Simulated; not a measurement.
# S7Ba4Cd4, a composed functional: a self-consistent calculation at fixed positions

Program: an electronic-structure code (development build), plane waves with its own PAW datasets. The cell is a crystal's, with a point defect. It was generated, and needn't be a real material.

## Input

Lengths are in Å, energies in eV and positions fractional. Keys for the starting density, mixing and convergence are left out.

```yaml
crystal:
  lattice:
    - [6.99187, 0.061523, 0.051254]
    - [0.035224, 4.024798, -0.036279]
    - [0.098021, -0.12118, 13.803658]
  atoms:
    - { symbol: S, position: [0.386053, 0.25327, 0.257269] }
    - { symbol: S, position: [0.104937, 0.734131, 0.753768] }
    - { symbol: S, position: [0.913432, 0.254672, 0.239101] }
    - { symbol: S, position: [0.601234, 0.752096, 0.745482] }
    - { symbol: Ba, position: [0.139375, 0.800917, 0.366535] }
    - { symbol: Ba, position: [0.378386, 0.266132, 0.859065] }
    - { symbol: Ba, position: [0.631876, 0.747929, 0.1356] }
    - { symbol: Ba, position: [0.860791, 0.277776, 0.642097] }
    - { symbol: S, position: [0.245264, 0.736115, 0.02242] }
    - { symbol: S, position: [0.713393, 0.738961, 0.480755] }
    - { symbol: S, position: [0.763256, 0.273471, 0.973801] }
    - { symbol: Cd, position: [0.1284, 0.271182, 0.110434] }
    - { symbol: Cd, position: [0.38146, 0.745954, 0.598008] }
    - { symbol: Cd, position: [0.633595, 0.25164, 0.391069] }
    - { symbol: Cd, position: [0.880645, 0.749509, 0.899932] }
kpoints:
  mp_grid: { grid: [3, 5, 2], shift: [0.0, 0.0, 0.0] }
magnetization:
  spin_polarized: false
scf:
  occupations: { method: cold, width: 0.036 }
  lower_state_search: "off"
hamiltonian:
  pseudopotentials: { kind: paw }
  xc: { exchange: r2scan, correlation: pbe }
basis:
  ecutwfc: 500
```

## Result

- Free energy: -63290.2969 eV per cell, -4219.3531 eV per atom (its zero depends on the PAW datasets)
- Energy extrapolated to zero smearing: -63290.2969 eV per cell
- Valence electrons: 162
- k-points at the start of the run: 16
- Spin: not polarised

Electrons near each atom are the smooth valence density's integral over a sphere (radii in Å: S 1.32, Ba 1.40, Cd 1.40). The spheres may overlap, only waves up to 11 Å⁻¹ are summed, and the values aren't ionic charges.

| Atom | Electrons |
|---|---|
| S 1 | 5.46 |
| S 2 | 5.43 |
| S 3 | 5.52 |
| S 4 | 5.48 |
| Ba 5 | 7.38 |
| Ba 6 | 7.41 |
| Ba 7 | 7.39 |
| Ba 8 | 7.40 |
| S 9 | 5.47 |
| S 10 | 5.48 |
| S 11 | 5.53 |
| Cd 12 | 18.87 |
| Cd 13 | 18.64 |
| Cd 14 | 18.78 |
| Cd 15 | 18.82 |

Long-wave Fourier components of the smooth valence density, as its integral over the cell times exp(-iG·r), in electrons:

| h k l | d, Å | Re | Im |
|---|---|---|---|
| 0 0 1 | 13.801 | 5.50 | -1.98 |
| 1 0 0 | 6.990 | -0.76 | 4.94 |
| 0 0 2 | 6.900 | 7.56 | 1.21 |
| 1 0 1 | 6.273 | 27.7 | -5.42 |
| 1 0 -1 | 6.200 | 31.8 | -3.65 |
| 1 0 2 | 4.947 | -31.8 | 4.70 |
| 1 0 -2 | 4.875 | 29.2 | 4.44 |
| 0 0 3 | 4.600 | 2.31 | -0.01 |
| 0 1 0 | 4.024 | -4.35 | 4.04 |
| 0 1 -1 | 3.882 | 33.6 | -2.58 |
| 1 0 3 | 3.869 | -6.54 | 1.34 |
| 0 1 1 | 3.845 | -38.8 | -4.92 |
| 1 0 -3 | 3.817 | -4.32 | 1.03 |
| 1 1 0 | 3.514 | 3.12 | -1.59 |

This state isn't known to be the ground state.
